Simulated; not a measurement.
# In6Ag2Cs2, a composed functional: a self-consistent calculation at fixed positions

Program: an electronic-structure code (development build), plane waves with its own PAW datasets. The cell is a known structure type with other elements put in, at an estimated volume. It was generated, and needn't be a real material.

## Input

Lengths are in Å, energies in eV and positions fractional. Keys for the starting density, mixing and convergence are left out.

```yaml
crystal:
  lattice:
    - [-3.718957, 3.718957, 4.882958]
    - [3.718957, -3.718957, 4.882958]
    - [3.718957, 3.718957, -4.882958]
  atoms:
    - { symbol: In, position: [0.73, 0.23, 0.96] }
    - { symbol: In, position: [0.23, 0.27, 0.5] }
    - { symbol: In, position: [0.27, 0.77, 0.04] }
    - { symbol: In, position: [0.77, 0.73, 0.5] }
    - { symbol: Ag, position: [0.5, 0.0, 0.5] }
    - { symbol: Ag, position: [0.0, 0.5, 0.5] }
    - { symbol: Cs, position: [0.25, 0.25, 0.0] }
    - { symbol: Cs, position: [0.75, 0.75, 0.0] }
    - { symbol: In, position: [0.75, 0.25, 0.5] }
    - { symbol: In, position: [0.25, 0.75, 0.5] }
kpoints:
  mp_grid: { grid: [3, 3, 4], shift: [0.0, 0.0, 0.0] }
magnetization:
  spin_polarized: false
scf:
  occupations: { method: fermi_dirac }
  lower_state_search: "off"
hamiltonian:
  pseudopotentials: { kind: paw }
  xc: { exchange: { pbe: 0.85, rpbe: 0.15 }, correlation: lyp }
basis:
  ecutwfc: 420
```

## Result

- Free energy: -60080.4158 eV per cell, -6008.0416 eV per atom (its zero depends on the PAW datasets)
- Energy extrapolated to zero smearing: -60080.2928 eV per cell
- Valence electrons: 134
- k-points at the start of the run: 14
- Spin: not polarised

Electrons near each atom are the smooth valence density's integral over a sphere (radii in Å: In 1.40, Ag 1.40, Cs 1.40). The spheres may overlap, only waves up to 11 Å⁻¹ are summed, and the values aren't ionic charges.

| Atom | Electrons |
|---|---|
| In 1 | 11.58 |
| In 2 | 11.57 |
| In 3 | 11.58 |
| In 4 | 11.57 |
| Ag 5 | 18.64 |
| Ag 6 | 18.64 |
| Cs 7 | 6.76 |
| Cs 8 | 6.76 |
| In 9 | 11.67 |
| In 10 | 11.67 |

Long-wave Fourier components of the smooth valence density, as its integral over the cell times exp(-iG·r), in electrons:

| h k l | d, Å | Re | Im |
|---|---|---|---|
| 0 0 1 | 5.259 | -42.7 | 0.00 |
| 1 -1 0 | 5.259 | -42.7 | 0.00 |
| 1 1 -1 | 4.883 | 41.3 | 0.00 |
| 1 -1 1 | 3.719 | 20.6 | 0.00 |
| 1 -1 -1 | 3.719 | 20.6 | 0.00 |
| 0 2 -1 | 3.579 | -19.5 | 0.00 |
| 1 1 0 | 3.579 | -19.5 | 0.00 |
| 1 1 -2 | 3.579 | -19.5 | 0.00 |
| 2 0 -1 | 3.579 | -19.5 | 0.00 |
| 0 1 1 | 3.149 | 7.75 | 0.00 |
| 0 1 -2 | 3.149 | -7.75 | 0.00 |
| 1 0 1 | 3.149 | -7.75 | 0.00 |
| 1 0 -2 | 3.149 | 7.75 | 0.00 |
| 1 -2 0 | 3.149 | -7.75 | 0.00 |

This state isn't known to be the ground state.
